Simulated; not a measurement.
# TaC, PBE: a self-consistent calculation at fixed positions

Program: an electronic-structure code (development build), plane waves with its own PAW datasets. The cell is a known structure type with other elements put in, at an estimated volume. It was generated, and needn't be a real material.

## Input

Lengths are in Å, energies in eV and positions fractional. Keys for the starting density, mixing and convergence are left out.

```yaml
crystal:
  lattice:
    - [2.926093, 0.0, 0.0]
    - [-1.463046, 2.534072, 0.0]
    - [0.0, 0.0, 2.861895]
  atoms:
    - { symbol: Ta, position: [0.0, 0.0, 0.0] }
    - { symbol: C, position: [0.6667, 0.3333, 0.5] }
kpoints:
  mp_grid: { grid: [7, 7, 6], shift: [0.0, 0.0, 0.5] }
magnetization:
  spin_polarized: false
scf:
  occupations: { method: fermi_dirac }
  lower_state_search: "off"
hamiltonian:
  pseudopotentials: { kind: paw }
  xc: pbe
basis:
  ecutwfc: 420
```

## Result

- Free energy: -10183.3557 eV per cell, -5091.6778 eV per atom (its zero depends on the PAW datasets)
- Energy extrapolated to zero smearing: -10183.3263 eV per cell
- Valence electrons: 17
- k-points at the start of the run: 48
- Spin: not polarised

Electrons near each atom are the smooth valence density's integral over a sphere (radii in Å: Ta 1.40, C 1.06). The spheres may overlap, only waves up to 11 Å⁻¹ are summed, and the values aren't ionic charges.

| Atom | Electrons |
|---|---|
| Ta 1 | 11.87 |
| C 2 | 4.11 |

Long-wave Fourier components of the smooth valence density, as its integral over the cell times exp(-iG·r), in electrons:

| h k l | d, Å | Re | Im |
|---|---|---|---|
| 0 0 1 | 2.862 | 3.85 | 0.00 |
| 1 0 0 | 2.534 | 4.32 | 1.72 |
| 0 1 0 | 2.534 | 4.32 | -1.72 |
| 1 -1 0 | 2.534 | 4.32 | -1.72 |
| 1 0 1 | 1.897 | 3.61 | -0.91 |
| 1 0 -1 | 1.897 | 3.61 | -0.91 |
| 0 1 1 | 1.897 | 3.61 | 0.91 |
| 0 1 -1 | 1.897 | 3.61 | 0.91 |
| 1 -1 1 | 1.897 | 3.61 | 0.90 |
| 1 -1 -1 | 1.897 | 3.61 | 0.90 |
| 1 1 0 | 1.463 | 1.85 | 0.00 |
| 2 -1 0 | 1.463 | 1.85 | 0.00 |
| 1 -2 0 | 1.463 | 1.85 | 0.00 |
| 0 0 2 | 1.431 | 1.64 | 0.00 |

This state isn't known to be the ground state.
